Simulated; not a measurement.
# Rh5Y, PBE: a self-consistent calculation at fixed positions

Program: an electronic-structure code (development build), plane waves with its own PAW datasets. The cell is a known structure type with other elements put in, then strained and with its atoms displaced. It was generated, and needn't be a real material.

## Input

Lengths are in Å, energies in eV and positions fractional. Keys for the starting density, mixing and convergence are left out.

```yaml
crystal:
  lattice:
    - [2.509942, 4.305489, 0.005155]
    - [-2.446561, 4.268896, -0.027773]
    - [0.027451, -0.010886, 4.159003]
  atoms:
    - { symbol: Rh, position: [0.487156, 0.459986, 0.470392] }
    - { symbol: Rh, position: [0.524532, 0.991478, 0.527899] }
    - { symbol: Rh, position: [0.992146, 0.583309, 0.493603] }
    - { symbol: "Y", position: [0.981245, 0.990297, 0.007368] }
    - { symbol: Rh, position: [0.395122, 0.307829, 0.988752] }
    - { symbol: Rh, position: [0.696838, 0.681458, 0.014607] }
kpoints:
  mp_grid: { grid: [4, 4, 4], shift: [0.5, 0.0, 0.0] }
magnetization:
  spin_polarized: false
scf:
  occupations: { method: fermi_dirac }
  lower_state_search: "off"
hamiltonian:
  pseudopotentials: { kind: paw }
  xc: pbe
basis:
  ecutwfc: 420
```

## Result

- Free energy: -35859.8810 eV per cell, -5976.6468 eV per atom (its zero depends on the PAW datasets)
- Energy extrapolated to zero smearing: -35859.7889 eV per cell
- Valence electrons: 96
- k-points at the start of the run: 32
- Spin: not polarised

Electrons near each atom are the smooth valence density's integral over a sphere (radii in Å: Rh 1.40, Y 1.40). The spheres may overlap, only waves up to 11 Å⁻¹ are summed, and the values aren't ionic charges.

| Atom | Electrons |
|---|---|
| Rh 1 | 17.17 |
| Rh 2 | 17.25 |
| Rh 3 | 17.11 |
| Y 4 | 9.23 |
| Rh 5 | 17.03 |
| Rh 6 | 16.83 |

Long-wave Fourier components of the smooth valence density, as its integral over the cell times exp(-iG·r), in electrons:

| h k l | d, Å | Re | Im |
|---|---|---|---|
| 1 0 0 | 4.318 | -20.9 | 7.01 |
| 1 1 0 | 4.287 | -18.9 | 16.7 |
| 0 1 0 | 4.263 | -14.2 | 4.19 |
| 0 0 1 | 4.159 | -5.50 | -1.28 |
| 1 0 1 | 3.009 | 4.46 | 2.08 |
| 0 1 -1 | 2.998 | 4.66 | -7.30 |
| 1 1 -1 | 2.993 | 5.08 | -2.48 |
| 1 0 -1 | 2.982 | 2.42 | 3.70 |
| 1 1 1 | 2.977 | 3.65 | -8.60 |
| 0 1 1 | 2.956 | 7.03 | 0.78 |
| 2 1 0 | 2.492 | 11.3 | -10.2 |
| 1 -1 0 | 2.478 | 12.9 | -9.75 |
| 1 2 0 | 2.460 | 9.42 | -14.7 |
| 2 0 0 | 2.159 | 21.0 | 3.01 |

This state isn't known to be the ground state.
